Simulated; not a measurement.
# Al2Si2Na2, r2SCAN: a self-consistent calculation at fixed positions

Program: an electronic-structure code (development build), plane waves with its own PAW datasets. The cell is disordered. It was generated, and needn't be a real material.

## Input

Lengths are in Å, energies in eV and positions fractional. Keys for the starting density, mixing and convergence are left out.

```yaml
crystal:
  lattice:
    - [5.496001, -1.247985, 0.76747]
    - [-0.348484, 4.979571, -0.406364]
    - [-0.111832, -0.28183, 5.039879]
  atoms:
    - { symbol: Al, position: [0.062232, 0.868366, 0.656488] }
    - { symbol: Al, position: [0.115485, 0.253705, 0.145597] }
    - { symbol: Si, position: [0.730811, 0.436092, 0.145218] }
    - { symbol: Si, position: [0.869112, 0.329809, 0.652917] }
    - { symbol: Na, position: [0.400214, 0.436161, 0.633326] }
    - { symbol: Na, position: [0.466198, 0.856099, 0.181212] }
kpoints:
  mp_grid: { grid: [4, 4, 4], shift: [0.0, 0.0, 0.5] }
magnetization:
  spin_polarized: false
scf:
  occupations: { method: fermi_dirac }
  lower_state_search: "off"
hamiltonian:
  pseudopotentials: { kind: paw }
  xc: r2scan
basis:
  ecutwfc: 500
```

## Result

- Free energy: -5333.7494 eV per cell, -888.9582 eV per atom (its zero depends on the PAW datasets)
- Energy extrapolated to zero smearing: -5333.7138 eV per cell
- Valence electrons: 32
- k-points at the start of the run: 32
- Spin: not polarised

Electrons near each atom are the smooth valence density's integral over a sphere (radii in Å: Al 1.40, Si 1.40, Na 1.40). The spheres may overlap, only waves up to 11 Å⁻¹ are summed, and the values aren't ionic charges.

| Atom | Electrons |
|---|---|
| Al 1 | 1.81 |
| Al 2 | 1.84 |
| Si 3 | 3.05 |
| Si 4 | 3.11 |
| Na 5 | 8.39 |
| Na 6 | 8.32 |

Long-wave Fourier components of the smooth valence density, as the integral over the cell of the density times exp(-iG·r), in electrons:

| h k l | d, Å | Re | Im |
|---|---|---|---|
| 1 0 0 | 5.410 | -9.66 | -3.54 |
| 0 0 1 | 4.982 | -1.78 | -1.19 |
| 0 1 0 | 4.758 | -4.69 | -0.49 |
| 1 -1 0 | 4.216 | 0.17 | 4.60 |
| 1 0 1 | 3.842 | 2.02 | 5.88 |
| 0 1 -1 | 3.633 | -1.20 | 11.5 |
| 1 -1 1 | 3.511 | -3.46 | 9.37 |
| 1 0 -1 | 3.510 | -1.69 | -0.90 |
| 0 1 1 | 3.276 | 12.0 | -3.96 |
| 1 1 0 | 3.156 | 1.55 | -2.60 |
| 1 -1 -1 | 2.989 | -8.35 | -8.26 |
| 2 0 0 | 2.705 | 7.18 | 8.67 |
| 2 -1 0 | 2.705 | 1.63 | -8.35 |
| 1 1 -1 | 2.685 | 5.84 | -11.2 |

This state isn't known to be the ground state.
